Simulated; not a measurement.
# LaMg, PBE with spin-orbit coupling: a self-consistent calculation at fixed positions

Program: an electronic-structure code (development build), plane waves with its own PAW datasets. The cell is a known structure type with other elements put in, then strained and with its atoms displaced. It was generated, and needn't be a real material.

## Input

Lengths are in Å, energies in eV and positions fractional. Keys for the starting density, mixing and convergence are left out.

```yaml
crystal:
  lattice:
    - [4.384041, 0.016635, -0.052629]
    - [0.016635, 4.284567, -0.111506]
    - [-0.065355, -0.138469, 5.305899]
  atoms:
    - { symbol: La, position: [0.430528, 0.458263, 0.482955] }
    - { symbol: Mg, position: [0.023316, 0.0309, 0.946693] }
kpoints:
  mp_grid: { grid: [4, 4, 4], shift: [0.5, 0.5, 0.5] }
magnetization:
  noncollinear: true
  spin_orbit: true
scf:
  occupations: { method: fermi_dirac }
hamiltonian:
  pseudopotentials: { kind: paw_fr }
  xc: pbe
basis:
  ecutwfc: 420
```

## Result

- Free energy: -8178.3312 eV per cell, -4089.1656 eV per atom (its zero depends on the PAW datasets)
- Energy extrapolated to zero smearing: -8178.2627 eV per cell
- Valence electrons: 21
- k-points at the start of the run: 32
- Spin: spinor wavefunctions, with every site's spin moment under 0.01 μB

Electrons near each atom are the smooth valence density's integral over a sphere (radii in Å: La 1.40, Mg 1.40). The spheres may overlap, only waves up to 11 Å⁻¹ are summed, and the values aren't ionic charges.

| Atom | Electrons |
|---|---|
| La 1 | 8.06 |
| Mg 2 | 8.68 |

Long-wave Fourier components of the smooth valence density, as its integral over the cell times exp(-iG·r), in electrons:

| h k l | d, Å | Re | Im |
|---|---|---|---|
| 0 0 1 | 5.299 | 0.72 | 2.07 |
| 1 0 0 | 4.383 | 2.36 | -3.91 |
| 0 1 0 | 4.280 | 2.00 | -3.19 |
| 1 0 -1 | 3.418 | 11.0 | -1.90 |
| 0 1 -1 | 3.418 | 11.1 | -3.02 |
| 1 0 1 | 3.338 | 11.1 | 3.75 |
| 0 1 1 | 3.248 | 11.3 | 2.62 |
| 1 1 0 | 3.073 | 9.80 | 0.24 |
| 1 -1 0 | 3.052 | 11.1 | 1.03 |
| 1 1 -1 | 2.723 | 2.38 | -6.09 |
| 1 -1 1 | 2.668 | 3.04 | 1.57 |
| 0 0 2 | 2.650 | 8.40 | 4.80 |
| 1 -1 -1 | 2.622 | 3.17 | -2.07 |
| 1 1 1 | 2.598 | 4.42 | -2.29 |

This state isn't known to be the ground state.
